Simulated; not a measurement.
# Ta6Sn2, a composed functional: a self-consistent calculation at fixed positions

Program: an electronic-structure code (development build), plane waves with its own PAW datasets. The cell is a known structure type with other elements put in, at an estimated volume. It was generated, and needn't be a real material.

## Input

Lengths are in Å, energies in eV and positions fractional. Keys for the starting density, mixing and convergence are left out.

```yaml
crystal:
  lattice:
    - [5.181672, 0.0, 0.0]
    - [0.0, 5.181672, 0.0]
    - [0.0, 0.0, 5.181672]
  atoms:
    - { symbol: Ta, position: [0.25, 0.0, 0.5] }
    - { symbol: Ta, position: [0.5, 0.75, 0.0] }
    - { symbol: Ta, position: [0.75, 0.0, 0.5] }
    - { symbol: Ta, position: [0.5, 0.25, 0.0] }
    - { symbol: Ta, position: [0.0, 0.5, 0.75] }
    - { symbol: Ta, position: [0.0, 0.5, 0.25] }
    - { symbol: Sn, position: [0.0, 0.0, 0.0] }
    - { symbol: Sn, position: [0.5, 0.5, 0.5] }
kpoints:
  mp_grid: { grid: [2, 2, 2], shift: [0, 0, 0] }
magnetization:
  spin_polarized: false
scf:
  occupations: { method: fermi_dirac }
hamiltonian:
  pseudopotentials: { kind: paw }
  xc:
    exchange: pbe
    correlation: pbe
    exx: { coeff: 0.304, omega: 0.262 }
basis:
  ecutwfc: 420
```

## Result

The hybrid ran on the mesh above. Its free energy and density were then corrected to a 4×4×4 mesh, by adding the change that a PBE run showed between the two meshes.

- Free energy: -71656.5754 eV per cell, -8957.0719 eV per atom (its zero depends on the PAW datasets)
- Valence electrons: 106
- k-points at the start of the run: 4
- Spin: not polarised

Electrons near each atom are the smooth valence density's integral over a sphere (radii in Å: Ta 1.40, Sn 1.40). The spheres may overlap, only waves up to 11 Å⁻¹ are summed, and the values aren't ionic charges.

| Atom | Electrons |
|---|---|
| Ta 1 | 11.42 |
| Ta 2 | 11.42 |
| Ta 3 | 11.42 |
| Ta 4 | 11.42 |
| Ta 5 | 11.42 |
| Ta 6 | 11.42 |
| Sn 7 | 12.76 |
| Sn 8 | 12.76 |

Long-wave Fourier components of the smooth valence density, as its integral over the cell times exp(-iG·r), in electrons:

| h k l | d, Å | Re | Im |
|---|---|---|---|
| 0 1 1 | 3.664 | 2.83 | 0.00 |
| 0 1 -1 | 3.664 | 2.83 | 0.00 |
| 1 0 1 | 3.664 | 2.83 | 0.00 |
| 1 0 -1 | 3.664 | 2.83 | 0.00 |
| 1 1 0 | 3.664 | 2.83 | 0.00 |
| 1 -1 0 | 3.664 | 2.83 | 0.00 |
| 0 0 2 | 2.591 | 25.2 | 0.00 |
| 0 2 0 | 2.591 | 25.2 | 0.00 |
| 2 0 0 | 2.591 | 25.2 | 0.00 |
| 0 1 2 | 2.317 | 17.8 | 0.00 |
| 0 1 -2 | 2.317 | 17.8 | 0.00 |
| 0 2 1 | 2.317 | -17.8 | 0.00 |
| 0 2 -1 | 2.317 | -17.8 | 0.00 |
| 1 0 2 | 2.317 | -17.8 | 0.00 |

This state isn't known to be the ground state.
